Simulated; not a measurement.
# Be5Au, HSE06: a self-consistent calculation at fixed positions

Program: an electronic-structure code (development build), plane waves with its own PAW datasets. The cell matches entry 1510596 of the Crystallography Open Database, at 0.973 times its volume per atom.

## Input

Lengths are in Å, energies in eV and positions fractional. Keys for the starting density, mixing and convergence are left out.

```yaml
crystal:
  lattice:
    - [0.0, 3.02099, 3.02099]
    - [3.02099, 0.0, 3.02099]
    - [3.02099, 3.02099, 0.0]
  atoms:
    - { symbol: Be, position: [0.625, 0.625, 0.625] }
    - { symbol: Be, position: [0.125, 0.625, 0.625] }
    - { symbol: Be, position: [0.625, 0.625, 0.125] }
    - { symbol: Be, position: [0.625, 0.125, 0.625] }
    - { symbol: Au, position: [0.0, 0.0, 0.0] }
    - { symbol: Be, position: [0.25, 0.25, 0.25] }
kpoints:
  mp_grid: { grid: [3, 3, 3], shift: [0, 0, 0] }
magnetization:
  spin_polarized: false
scf:
  occupations: { method: fermi_dirac, width: 0.0914 }
hamiltonian:
  pseudopotentials: { kind: paw }
  xc: hse06
basis:
  ecutwfc: 420
```

## Result

The hybrid ran on the mesh above. Its free energy and density were then corrected to a 5×5×5 mesh, by adding the change that a PBE run showed between the two meshes.

- Free energy: -13617.1394 eV per cell, -2269.5232 eV per atom (its zero depends on the PAW datasets)
- Valence electrons: 29
- k-points at the start of the run: 4
- Spin: not polarised

Electrons near each atom are the smooth valence density's integral over a sphere (radii in Å: Be 1.31, Au 1.40). The spheres may overlap, only waves up to 11 Å⁻¹ are summed, and the values aren't ionic charges.

| Atom | Electrons |
|---|---|
| Be 1 | 2.50 |
| Be 2 | 2.50 |
| Be 3 | 2.50 |
| Be 4 | 2.50 |
| Au 5 | 18.23 |
| Be 6 | 1.92 |

Long-wave Fourier components of the smooth valence density, as its integral over the cell times exp(-iG·r), in electrons:

| h k l | d, Å | Re | Im |
|---|---|---|---|
| 0 1 0 | 3.488 | 11.9 | 0.48 |
| 1 0 0 | 3.488 | 11.9 | 0.48 |
| 0 0 1 | 3.488 | 11.9 | 0.48 |
| 1 1 1 | 3.488 | 11.9 | -0.48 |
| 0 1 1 | 3.021 | 11.2 | 0.00 |
| 1 0 1 | 3.021 | 11.2 | 0.00 |
| 1 1 0 | 3.021 | 11.2 | 0.00 |
| 1 -1 0 | 2.136 | 7.97 | 0.00 |
| 0 1 -1 | 2.136 | 7.97 | 0.00 |
| 1 0 -1 | 2.136 | 7.97 | 0.00 |
| 1 1 2 | 2.136 | 7.97 | 0.00 |
| 1 2 1 | 2.136 | 7.97 | 0.00 |
| 2 1 1 | 2.136 | 7.97 | 0.00 |
| 1 -1 1 | 1.822 | 5.79 | 0.11 |

This state isn't known to be the ground state.
